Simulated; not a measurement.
# Tm4Cd4, PBE +U: a self-consistent calculation at fixed positions

Program: an electronic-structure code (development build), plane waves with its own PAW datasets. The cell is a known structure type with other elements put in, at an estimated volume. It was generated, and needn't be a real material.

## Input

Lengths are in Å, energies in eV and positions fractional. Keys for the starting density, mixing and convergence are left out.

```yaml
crystal:
  lattice:
    - [8.40989497, 0.0, 0.0]
    - [0.0, 4.73036463, 0.0]
    - [0.0, 0.0, 6.41049822]
  atoms:
    - { symbol: Tm, position: [0.1792, 0.25, 0.1273], spin: 2.0 }
    - { symbol: Tm, position: [0.3208, 0.75, 0.6273], spin: 2.0 }
    - { symbol: Tm, position: [0.6792, 0.25, 0.3727], spin: 2.0 }
    - { symbol: Tm, position: [0.8208, 0.75, 0.8727], spin: 2.0 }
    - { symbol: Cd, position: [0.0313, 0.25, 0.6107] }
    - { symbol: Cd, position: [0.4687, 0.75, 0.1107] }
    - { symbol: Cd, position: [0.5313, 0.25, 0.8893] }
    - { symbol: Cd, position: [0.9687, 0.75, 0.3893] }
kpoints:
  mp_grid: { grid: [2, 4, 3], shift: [0.0, 0.5, 0.0] }
magnetization:
  spin_polarized: true
scf:
  occupations: { method: fermi_dirac }
hamiltonian:
  pseudopotentials: { kind: paw }
  xc: pbe
  hubbard:
    projectors: all-electron-ortho-atomic
    sites: [{ species: Tm, l: f, u_eff: 6.7 }]
basis:
  ecutwfc: 420
```

## Result

- Free energy: -84664.2677 eV per cell, -10583.0335 eV per atom (its zero depends on the PAW datasets)
- Energy extrapolated to zero smearing: -84664.1675 eV per cell
- Valence electrons: 172
- k-points at the start of the run: 12 (the crystal's symmetry wasn't imposed)
- Spin: collinear
- Total spin moment of the cell: about 4.1 μB

Electrons near each atom are the smooth valence density's integral over a sphere (radii in Å: Tm 1.40, Cd 1.40). The spheres may overlap, only waves up to 11 Å⁻¹ are summed, and the values aren't ionic charges. The spin moments are the program's own, from other spheres that don't overlap.

| Atom | Electrons | Spin moment, μB |
|---|---|---|
| Tm 1 | 20.83 | 1.02 |
| Tm 2 | 20.83 | 1.02 |
| Tm 3 | 20.83 | 1.02 |
| Tm 4 | 20.83 | 1.02 |
| Cd 5 | 18.78 | 0.00 |
| Cd 6 | 18.78 | 0.00 |
| Cd 7 | 18.78 | 0.00 |
| Cd 8 | 18.78 | 0.00 |

Long-wave Fourier components of the smooth valence density, as its integral over the cell times exp(-iG·r), in electrons:

| h k l | d, Å | Re | Im |
|---|---|---|---|
| 1 0 1 | 5.098 | -28.3 | 0.00 |
| 1 0 -1 | 5.098 | -28.3 | 0.00 |
| 2 0 0 | 4.205 | 13.0 | 0.00 |
| 0 1 1 | 3.806 | -11.4 | 0.00 |
| 0 1 -1 | 3.806 | 11.4 | 0.00 |
| 2 0 1 | 3.516 | -23.7 | 0.00 |
| 2 0 -1 | 3.516 | 23.7 | 0.00 |
| 1 1 1 | 3.468 | -34.1 | 0.00 |
| 1 1 -1 | 3.468 | -34.1 | 0.00 |
| 1 -1 1 | 3.468 | 34.1 | 0.00 |
| 1 -1 -1 | 3.468 | 34.1 | 0.00 |
| 0 0 2 | 3.205 | 7.96 | 0.00 |
| 2 1 0 | 3.143 | -71.8 | 0.00 |
| 2 -1 0 | 3.143 | 71.8 | 0.00 |

This state isn't known to be the ground state. An open f shell has many self-consistent states, and a run often ends in a higher one.
